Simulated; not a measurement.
# Sr4Cl4O8, r2SCAN: a self-consistent calculation at fixed positions

Program: an electronic-structure code (development build), plane waves with its own PAW datasets. The cell is a known structure type with other elements put in, at an estimated volume. It was generated, and needn't be a real material.

## Input

Lengths are in Å, energies in eV and positions fractional. Keys for the starting density, mixing and convergence are left out.

```yaml
crystal:
  lattice:
    - [5.274845, 0.0, 0.0]
    - [0.0, 5.274845, 0.0]
    - [0.0, 0.0, 11.502945]
  atoms:
    - { symbol: Sr, position: [0.25, 0.75, 0.25] }
    - { symbol: Sr, position: [0.75, 0.25, 0.75] }
    - { symbol: Sr, position: [0.75, 0.25, 0.25] }
    - { symbol: Sr, position: [0.25, 0.75, 0.75] }
    - { symbol: Cl, position: [0.75, 0.75, 0.0696] }
    - { symbol: Cl, position: [0.75, 0.75, 0.5696] }
    - { symbol: Cl, position: [0.25, 0.25, 0.4304] }
    - { symbol: Cl, position: [0.25, 0.25, 0.9304] }
    - { symbol: O, position: [0.5565, 0.5565, 0.1575] }
    - { symbol: O, position: [0.9435, 0.5565, 0.6575] }
    - { symbol: O, position: [0.9435, 0.9435, 0.1575] }
    - { symbol: O, position: [0.5565, 0.9435, 0.6575] }
    - { symbol: O, position: [0.0565, 0.4435, 0.3425] }
    - { symbol: O, position: [0.4435, 0.4435, 0.8425] }
    - { symbol: O, position: [0.4435, 0.0565, 0.3425] }
    - { symbol: O, position: [0.0565, 0.0565, 0.8425] }
kpoints:
  mp_grid: { grid: [4, 4, 2], shift: [0.5, 0.5, 0.0] }
magnetization:
  spin_polarized: false
scf:
  occupations: { method: fermi_dirac, width: 0.0641 }
  lower_state_search: "off"
hamiltonian:
  pseudopotentials: { kind: paw }
  xc: r2scan
basis:
  ecutwfc: 500
```

## Result

- Free energy: -23092.9060 eV per cell, -1443.3066 eV per atom (its zero depends on the PAW datasets)
- Energy extrapolated to zero smearing: -23092.8330 eV per cell
- Valence electrons: 116
- k-points at the start of the run: 6
- Spin: not polarised

Electrons near each atom are the smooth valence density's integral over a sphere (radii in Å: Sr 1.40, Cl 1.28, O 0.95). The spheres may overlap, only waves up to 11 Å⁻¹ are summed, and the values aren't ionic charges.

| Atom | Electrons |
|---|---|
| Sr 1 | 8.50 |
| Sr 2 | 8.50 |
| Sr 3 | 8.50 |
| Sr 4 | 8.50 |
| Cl 5 | 6.54 |
| Cl 6 | 6.54 |
| Cl 7 | 6.54 |
| Cl 8 | 6.54 |
| O 9 | 5.74 |
| O 10 | 5.74 |
| O 11 | 5.74 |
| O 12 | 5.74 |
| O 13 | 5.74 |
| O 14 | 5.74 |
| O 15 | 5.74 |
| O 16 | 5.74 |

Long-wave Fourier components of the smooth valence density, as its integral over the cell times exp(-iG·r), in electrons:

| h k l | d, Å | Re | Im |
|---|---|---|---|
| 0 0 2 | 5.752 | -34.3 | 0.00 |
| 0 1 2 | 3.888 | 26.5 | 0.00 |
| 0 1 -2 | 3.888 | -26.5 | 0.00 |
| 1 0 2 | 3.888 | 26.5 | 0.00 |
| 1 0 -2 | 3.888 | -26.5 | 0.00 |
| 1 1 0 | 3.730 | 1.53 | 0.00 |
| 1 -1 0 | 3.730 | -1.53 | 0.00 |
| 1 1 1 | 3.548 | 19.0 | 0.00 |
| 1 1 -1 | 3.548 | 19.0 | 0.00 |
| 1 -1 1 | 3.548 | 19.0 | 0.00 |
| 1 -1 -1 | 3.548 | 19.0 | 0.00 |
| 1 1 2 | 3.129 | -27.3 | 0.00 |
| 1 1 -2 | 3.129 | -27.3 | 0.00 |
| 1 -1 2 | 3.129 | 27.3 | 0.00 |

This state isn't known to be the ground state.
